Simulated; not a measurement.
# V2NiSe4, a composed functional: a self-consistent calculation at fixed positions

Program: an electronic-structure code (development build), plane waves with its own PAW datasets. The cell is a crystal's, with a point defect. It was generated, and needn't be a real material.

## Input

Lengths are in Å, energies in eV and positions fractional. Keys for the starting density, mixing and convergence are left out.

```yaml
crystal:
  lattice:
    - [-0.076226, 3.73448, -0.038747]
    - [6.464036, -2.010722, 0.097421]
    - [2.684499, 0.000387, -5.337071]
  atoms:
    - { symbol: V, position: [0.010948, 0.989992, 0.027936] }
    - { symbol: Ni, position: [0.705056, 0.470549, 0.29097] }
    - { symbol: V, position: [0.247508, 0.532409, 0.686886] }
    - { symbol: Se, position: [0.609747, 0.277449, 0.043566] }
    - { symbol: Se, position: [0.346331, 0.740759, 0.968409] }
    - { symbol: Se, position: [0.129787, 0.229412, 0.544936] }
    - { symbol: Se, position: [0.874869, 0.768318, 0.485231] }
kpoints:
  mp_grid: { grid: [5, 3, 4], shift: [0.5, 0.0, 0.0] }
magnetization:
  spin_polarized: false
scf:
  occupations: { method: fermi_dirac, width: 0.0118 }
  lower_state_search: "off"
hamiltonian:
  pseudopotentials: { kind: paw }
  xc:
    exchange: { pbe: { weight: 1.0, kappa: 0.969, mu: 0.2443 } }
    correlation: lda
basis:
  ecutwfc: 420
```

## Result

- Free energy: -33865.0766 eV per cell, -4837.8681 eV per atom (its zero depends on the PAW datasets)
- Energy extrapolated to zero smearing: -33865.0748 eV per cell
- Valence electrons: 108
- k-points at the start of the run: 31
- Spin: not polarised

Electrons near each atom are the smooth valence density's integral over a sphere (radii in Å: V 1.40, Ni 1.38, Se 1.40). The spheres may overlap, only waves up to 11 Å⁻¹ are summed, and the values aren't ionic charges.

| Atom | Electrons |
|---|---|
| V 1 | 12.13 |
| Ni 2 | 17.68 |
| V 3 | 12.29 |
| Se 4 | 15.20 |
| Se 5 | 15.15 |
| Se 6 | 15.19 |
| Se 7 | 15.31 |

Long-wave Fourier components of the smooth valence density, as its integral over the cell times exp(-iG·r), in electrons:

| h k l | d, Å | Re | Im |
|---|---|---|---|
| 0 1 0 | 5.771 | -15.8 | 0.15 |
| 0 0 1 | 5.368 | 2.25 | -5.92 |
| 0 1 1 | 5.241 | 6.47 | 4.99 |
| 1 -1 0 | 3.601 | 12.4 | -10.2 |
| 1 0 0 | 3.502 | 5.87 | 1.61 |
| 0 1 -1 | 3.278 | 15.5 | -4.19 |
| 0 2 1 | 3.192 | 12.9 | -4.42 |
| 1 -1 -1 | 3.166 | 5.15 | 0.18 |
| 1 0 1 | 3.163 | 7.09 | 1.96 |
| 0 1 2 | 2.986 | 10.4 | 0.52 |
| 0 2 0 | 2.885 | -13.3 | 4.74 |
| 1 -1 1 | 2.841 | -47.7 | -5.51 |
| 1 -2 -1 | 2.805 | 19.4 | 3.89 |
| 1 0 -1 | 2.747 | -44.2 | -7.34 |

This state isn't known to be the ground state.
